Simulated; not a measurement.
# Fe2O2, r2SCAN: a self-consistent calculation at fixed positions

Program: an electronic-structure code (development build), plane waves with its own PAW datasets. The cell is a known structure type with other elements put in, at an estimated volume. It was generated, and needn't be a real material.

## Input

Lengths are in Å, energies in eV and positions fractional. Keys for the starting density, mixing and convergence are left out.

```yaml
crystal:
  lattice:
    - [1.966264, 1.966264, 3.932528]
    - [-1.966264, 1.966264, 0.0]
    - [1.966264, 1.966264, 0.0]
  atoms:
    - { symbol: Fe, position: [0.0, 0.0, 0.0], spin: 4.0 }
    - { symbol: Fe, position: [0.5, 0.5, 0.0], spin: 4.0 }
    - { symbol: O, position: [0.0, 0.5, 0.5] }
    - { symbol: O, position: [0.5, 0.0, 0.5] }
kpoints:
  mp_grid: { grid: [5, 6, 8], shift: [0.5, 0.0, 0.0] }
magnetization:
  spin_polarized: true
scf:
  occupations: { method: fermi_dirac }
hamiltonian:
  pseudopotentials: { kind: paw }
  xc: r2scan
basis:
  ecutwfc: 500
```

## Result

- Free energy: -10106.8230 eV per cell, -2526.7058 eV per atom (its zero depends on the PAW datasets)
- Energy extrapolated to zero smearing: -10106.7930 eV per cell
- Valence electrons: 44
- k-points at the start of the run: 84
- Spin: collinear
- Total spin moment of the cell: about 8.0 μB

Electrons near each atom are the smooth valence density's integral over a sphere (radii in Å: Fe 1.40, O 0.95). The spheres may overlap, only waves up to 11 Å⁻¹ are summed, and the values aren't ionic charges. The spin moments are the program's own, from other spheres that don't overlap.

| Atom | Electrons | Spin moment, μB |
|---|---|---|
| Fe 1 | 16.74 | 3.38 |
| Fe 2 | 16.74 | 3.38 |
| O 3 | 6.01 | 0.36 |
| O 4 | 6.01 | 0.36 |

Long-wave Fourier components of the smooth valence density, as its integral over the cell times exp(-iG·r), in electrons:

| h k l | d, Å | Re | Im |
|---|---|---|---|
| 0 0 1 | 2.270 | 11.8 | 0.00 |
| 1 1 0 | 2.270 | 11.8 | 0.00 |
| 1 -1 0 | 2.270 | 11.8 | 0.00 |
| 2 0 1 | 2.270 | 11.8 | 0.00 |
| 1 1 1 | 1.966 | 22.7 | 0.00 |
| 1 -1 1 | 1.966 | 22.7 | 0.00 |
| 2 0 0 | 1.966 | 22.7 | 0.00 |
| 0 2 0 | 1.390 | 13.7 | 0.00 |
| 1 1 -1 | 1.390 | 13.7 | 0.00 |
| 1 -1 -1 | 1.390 | 13.7 | 0.00 |
| 2 0 2 | 1.390 | 13.7 | 0.00 |
| 3 1 1 | 1.390 | 13.7 | 0.00 |
| 3 -1 1 | 1.390 | 13.7 | 0.00 |
| 3 1 0 | 1.186 | 5.93 | 0.00 |

This state isn't known to be the ground state.
